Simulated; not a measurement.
# Mn2S6Rb2, r2SCANh: a self-consistent calculation at fixed positions

Program: an electronic-structure code (development build), plane waves with its own PAW datasets. The cell is a known structure type with other elements put in, at an estimated volume. It was generated, and needn't be a real material.

## Input

Lengths are in Å, energies in eV and positions fractional. Keys for the starting density, mixing and convergence are left out.

```yaml
crystal:
  lattice:
    - [3.477782, 6.023693, 0.0]
    - [-3.477782, 6.023693, 0.0]
    - [0.0, 0.0, 5.842305]
  atoms:
    - { symbol: Mn, position: [0.0, 0.0, 0.0] }
    - { symbol: Mn, position: [0.0, 0.0, 0.5] }
    - { symbol: S, position: [0.165, 0.165, 0.25] }
    - { symbol: S, position: [0.835, 0.33, 0.75] }
    - { symbol: S, position: [0.67, 0.165, 0.25] }
    - { symbol: S, position: [0.835, 0.835, 0.75] }
    - { symbol: S, position: [0.165, 0.67, 0.25] }
    - { symbol: S, position: [0.33, 0.835, 0.75] }
    - { symbol: Rb, position: [0.3333, 0.3334, 0.75] }
    - { symbol: Rb, position: [0.6666, 0.6667, 0.25] }
kpoints:
  mp_grid: { grid: [2, 2, 2], shift: [0, 0, 0] }
magnetization:
  spin_polarized: false
scf:
  occupations: { method: fermi_dirac }
hamiltonian:
  pseudopotentials: { kind: paw }
  xc: r2scanh
basis:
  ecutwfc: 500
```

## Result

The hybrid ran on the mesh above. Its free energy and density were then corrected to a 3×3×3 mesh, by adding the change that an r2SCAN run showed between the two meshes.

- Free energy: -19797.6901 eV per cell, -1979.7690 eV per atom (its zero depends on the PAW datasets)
- Valence electrons: 84
- k-points at the start of the run: 6
- Spin: not polarised

Electrons near each atom are the smooth valence density's integral over a sphere (radii in Å: Mn 1.40, S 1.32, Rb 1.40). The spheres may overlap, only waves up to 11 Å⁻¹ are summed, and the values aren't ionic charges.

| Atom | Electrons |
|---|---|
| Mn 1 | 14.36 |
| Mn 2 | 14.36 |
| S 3 | 5.12 |
| S 4 | 5.12 |
| S 5 | 5.12 |
| S 6 | 5.12 |
| S 7 | 5.12 |
| S 8 | 5.12 |
| Rb 9 | 7.46 |
| Rb 10 | 7.46 |

Long-wave Fourier components of the smooth valence density, as its integral over the cell times exp(-iG·r), in electrons:

| h k l | d, Å | Re | Im |
|---|---|---|---|
| 0 1 0 | 6.024 | 25.0 | 0.00 |
| 1 0 0 | 6.024 | 25.0 | 0.00 |
| 1 1 0 | 6.024 | 25.0 | 0.00 |
| 0 1 1 | 4.194 | 3.39 | 0.00 |
| 0 1 -1 | 4.194 | -3.39 | 0.00 |
| 1 0 1 | 4.194 | 3.39 | 0.00 |
| 1 0 -1 | 4.194 | -3.39 | 0.00 |
| 1 1 1 | 4.194 | -3.39 | 0.00 |
| 1 1 -1 | 4.194 | 3.39 | 0.00 |
| 1 -1 0 | 3.478 | 25.5 | 0.01 |
| 1 2 0 | 3.478 | 25.5 | 0.00 |
| 2 1 0 | 3.478 | 25.5 | 0.00 |
| 0 2 0 | 3.012 | 8.69 | 0.00 |
| 2 0 0 | 3.012 | 8.69 | 0.00 |

This state isn't known to be the ground state.
